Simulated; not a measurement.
# O12Ni2Sr4Mo2, PBE +U: a self-consistent calculation at fixed positions

Program: an electronic-structure code (development build), plane waves with its own PAW datasets. The cell matches entry 1541624 of the Crystallography Open Database, at 0.979 times its volume per atom.

## Input

Lengths are in Å, energies in eV and positions fractional. Keys for the starting density, mixing and convergence are left out.

```yaml
crystal:
  lattice:
    - [3.9117915, 7.82358299, 3.9117915]
    - [3.9117915, 0.0, 3.9117915]
    - [-3.9117915, 0.0, 3.9117915]
  atoms:
    - { symbol: O, position: [0.0, 0.25, 0.75] }
    - { symbol: O, position: [0.5, 0.25, 0.25] }
    - { symbol: O, position: [0.25, 0.75, 0.0] }
    - { symbol: O, position: [0.75, 0.75, 0.5] }
    - { symbol: O, position: [0.0, 0.75, 0.25] }
    - { symbol: O, position: [0.5, 0.75, 0.75] }
    - { symbol: O, position: [0.25, 0.25, 0.5] }
    - { symbol: O, position: [0.75, 0.25, 0.0] }
    - { symbol: O, position: [0.0, 0.25, 0.25] }
    - { symbol: O, position: [0.5, 0.25, 0.75] }
    - { symbol: O, position: [0.0, 0.75, 0.75] }
    - { symbol: O, position: [0.5, 0.75, 0.25] }
    - { symbol: Ni, position: [0.0, 0.5, 0.5] }
    - { symbol: Ni, position: [0.5, 0.5, 0.0] }
    - { symbol: Sr, position: [0.25, 0.25, 0.0] }
    - { symbol: Sr, position: [0.75, 0.25, 0.5] }
    - { symbol: Sr, position: [0.25, 0.75, 0.5] }
    - { symbol: Sr, position: [0.75, 0.75, 0.0] }
    - { symbol: Mo, position: [0.0, 0.0, 0.0] }
    - { symbol: Mo, position: [0.5, 0.0, 0.5] }
kpoints:
  mp_grid: { grid: [3, 4, 3], shift: [0.0, 0.0, 0.0] }
magnetization:
  spin_polarized: true
scf:
  occupations: { method: fermi_dirac }
hamiltonian:
  pseudopotentials: { kind: paw }
  xc: pbe
  hubbard:
    projectors: all-electron-ortho-atomic
    sites: [{ species: Ni, l: d, u: 7.71, j: 0.88 }]
basis:
  ecutwfc: 420
```

## Result

- Free energy: -42589.0115 eV per cell, -2129.4506 eV per atom (its zero depends on the PAW datasets)
- Energy extrapolated to zero smearing: -42589.0113 eV per cell
- Valence electrons: 176
- k-points at the start of the run: 19 (the crystal's symmetry wasn't imposed)
- Spin: collinear
- Total spin moment of the cell: about 0.0 μB

Electrons near each atom are the smooth valence density's integral over a sphere (radii in Å: O 0.95, Ni 1.38, Sr 1.40, Mo 1.40). The spheres may overlap, only waves up to 11 Å⁻¹ are summed, and the values aren't ionic charges. The spin moments are the program's own, from other spheres that don't overlap.

| Atom | Electrons | Spin moment, μB |
|---|---|---|
| O 1 | 5.73 | -0.03 |
| O 2 | 5.73 | 0.03 |
| O 3 | 5.73 | 0.03 |
| O 4 | 5.73 | -0.03 |
| O 5 | 5.73 | -0.03 |
| O 6 | 5.73 | 0.03 |
| O 7 | 5.73 | -0.03 |
| O 8 | 5.73 | 0.03 |
| O 9 | 5.73 | -0.03 |
| O 10 | 5.73 | 0.03 |
| O 11 | 5.73 | -0.03 |
| O 12 | 5.73 | 0.03 |
| Ni 13 | 18.33 | -1.70 |
| Ni 14 | 18.33 | 1.70 |
| Sr 15 | 8.04 | 0.00 |
| Sr 16 | 8.04 | 0.00 |
| Sr 17 | 8.04 | 0.00 |
| Sr 18 | 8.04 | 0.00 |
| Mo 19 | 13.47 | -0.01 |
| Mo 20 | 13.47 | 0.01 |

Long-wave Fourier components of the smooth valence density, as its integral over the cell times exp(-iG·r), in electrons:

| h k l | d, Å | Re | Im |
|---|---|---|---|
| 0 1 0 | 4.517 | -10.6 | 0.00 |
| 1 0 1 | 4.517 | -10.6 | 0.00 |
| 1 0 -1 | 4.517 | -10.6 | 0.00 |
| 2 1 0 | 4.517 | -10.6 | 0.00 |
| 1 1 1 | 3.912 | 44.8 | 0.00 |
| 1 1 -1 | 3.912 | 44.8 | 0.00 |
| 2 0 0 | 3.912 | 44.8 | 0.00 |
| 2 2 0 | 2.766 | 39.2 | 0.00 |
| 0 0 2 | 2.766 | 39.2 | 0.00 |
| 1 -1 1 | 2.766 | 39.2 | 0.00 |
| 1 -1 -1 | 2.766 | 39.2 | 0.00 |
| 3 1 1 | 2.766 | 39.2 | 0.00 |
| 3 1 -1 | 2.766 | 39.2 | 0.00 |
| 0 1 -2 | 2.359 | -12.4 | 0.00 |

This state isn't known to be the ground state.
